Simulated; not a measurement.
# PtF, a composed functional: a self-consistent calculation at fixed positions

Program: an electronic-structure code (development build), plane waves with its own PAW datasets. The cell is a known structure type with other elements put in, at an estimated volume, with no exact symmetry. It was generated, and needn't be a real material.

## Input

Lengths are in Å, energies in eV and positions fractional. Keys for the starting density, mixing and convergence are left out.

```yaml
crystal:
  lattice:
    - [0.00076594, 2.27226244, 2.26588498]
    - [2.28037717, 0.00412313, 2.26252678]
    - [2.28142945, 2.26995753, 0.00307085]
  atoms:
    - { symbol: Pt, position: [0.047475, 0.95063, 0.007199] }
    - { symbol: F, position: [0.467151, 0.462773, 0.581472] }
kpoints:
  mp_grid: { grid: [7, 7, 7], shift: [0.0, 0.5, 0.5] }
magnetization:
  spin_polarized: false
scf:
  occupations: { method: fermi_dirac }
  lower_state_search: "off"
hamiltonian:
  pseudopotentials: { kind: paw }
  xc:
    exchange: { pbe: { weight: 1.0, kappa: 0.804, mu: 0.1627 } }
    correlation: lda
basis:
  ecutwfc: 420
```

## Result

- Free energy: -13331.6178 eV per cell, -6665.8089 eV per atom (its zero depends on the PAW datasets)
- Energy extrapolated to zero smearing: -13331.5821 eV per cell
- Valence electrons: 25
- k-points at the start of the run: 172
- Spin: not polarised

Electrons near each atom are the smooth valence density's integral over a sphere (radii in Å: Pt 1.40, F 0.96). The spheres may overlap, only waves up to 11 Å⁻¹ are summed, and the values aren't ionic charges.

| Atom | Electrons |
|---|---|
| Pt 1 | 16.91 |
| F 2 | 6.76 |

Long-wave Fourier components of the smooth valence density, as its integral over the cell times exp(-iG·r), in electrons:

| h k l | d, Å | Re | Im |
|---|---|---|---|
| 1 1 1 | 2.625 | 4.58 | 0.04 |
| 1 0 0 | 2.624 | 4.24 | -3.79 |
| 0 0 1 | 2.620 | 5.17 | 1.98 |
| 0 1 0 | 2.619 | 4.24 | 1.75 |
| 0 1 1 | 2.280 | 12.0 | 0.89 |
| 1 0 1 | 2.269 | 11.7 | -4.00 |
| 1 1 0 | 2.263 | 11.9 | 1.96 |
| 1 1 2 | 1.609 | 6.60 | -1.97 |
| 1 -1 0 | 1.608 | 6.35 | -2.43 |
| 1 0 -1 | 1.606 | 6.22 | 0.93 |
| 1 2 1 | 1.606 | 6.93 | 1.61 |
| 2 1 1 | 1.605 | 6.81 | -0.93 |
| 0 1 -1 | 1.600 | 5.98 | 3.42 |
| 1 2 2 | 1.374 | 0.33 | 1.36 |

This state isn't known to be the ground state.
